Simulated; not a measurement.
# OsMnO2, PBE +U: a self-consistent calculation at fixed positions

Program: an electronic-structure code (development build), plane waves with its own PAW datasets. The cell is a known structure type with other elements put in, at an estimated volume. It was generated, and needn't be a real material.

## Input

Lengths are in Å, energies in eV and positions fractional. Keys for the starting density, mixing and convergence are left out.

```yaml
crystal:
  lattice:
    - [0.0, 2.88103427, 0.0]
    - [2.76215596, -1.44051714, 0.0]
    - [1.4851808, 0.0, -5.70168038]
  atoms:
    - { symbol: Os, position: [0.5, 0.0, 0.5], spin: 2.0 }
    - { symbol: Mn, position: [0.0, 0.0, 0.0], spin: -4.5 }
    - { symbol: O, position: [0.416, 0.832, 0.857] }
    - { symbol: O, position: [0.584, 0.168, 0.143] }
kpoints:
  mp_grid: { grid: [7, 7, 3], shift: [0.0, 0.0, 0.5] }
magnetization:
  spin_polarized: true
scf:
  occupations: { method: fermi_dirac }
hamiltonian:
  pseudopotentials: { kind: paw }
  xc: pbe
  hubbard:
    projectors: all-electron-ortho-atomic
    sites:
      - { species: Mn, l: d, u_eff: 4.07 }
      - { species: Os, l: d, u_eff: 1.03 }
      - { species: O, l: p, u_eff: 4.92 }
    double_counting: amf
basis:
  ecutwfc: 420
```

## Result

- Free energy: -16416.9351 eV per cell, -4104.2338 eV per atom (its zero depends on the PAW datasets)
- Energy extrapolated to zero smearing: -16416.9010 eV per cell
- Valence electrons: 43
- k-points at the start of the run: 74 (the crystal's symmetry wasn't imposed)
- Spin: collinear
- Total spin moment of the cell: about 1.2 μB

Electrons near each atom are the smooth valence density's integral over a sphere (radii in Å: Os 1.40, Mn 1.40, O 0.95). The spheres may overlap, only waves up to 11 Å⁻¹ are summed, and the values aren't ionic charges. The spin moments are the program's own, from other spheres that don't overlap.

| Atom | Electrons | Spin moment, μB |
|---|---|---|
| Os 1 | 14.64 | 0.67 |
| Mn 2 | 16.31 | 0.02 |
| O 3 | 5.91 | 0.04 |
| O 4 | 5.91 | 0.04 |

Long-wave Fourier components of the smooth valence density, as its integral over the cell times exp(-iG·r), in electrons:

| h k l | d, Å | Re | Im |
|---|---|---|---|
| 0 0 1 | 5.702 | 6.62 | 0.00 |
| 0 0 2 | 2.851 | 16.7 | 0.00 |
| 0 1 1 | 2.695 | -1.42 | 0.00 |
| 0 1 0 | 2.673 | 21.5 | 0.00 |
| 1 -1 0 | 2.536 | -4.89 | 0.00 |
| 1 0 0 | 2.536 | -4.88 | 0.00 |
| 1 -1 -1 | 2.428 | 14.6 | 0.00 |
| 1 0 1 | 2.428 | 14.7 | 0.00 |
| 0 1 2 | 2.254 | 7.94 | 0.00 |
| 1 -1 1 | 2.221 | 7.88 | 0.00 |
| 1 0 -1 | 2.221 | 7.88 | 0.00 |
| 0 1 -1 | 2.215 | 8.96 | 0.00 |
| 1 -1 -2 | 2.018 | 6.55 | 0.00 |
| 1 0 2 | 2.018 | 6.64 | 0.00 |

This state isn't known to be the ground state.
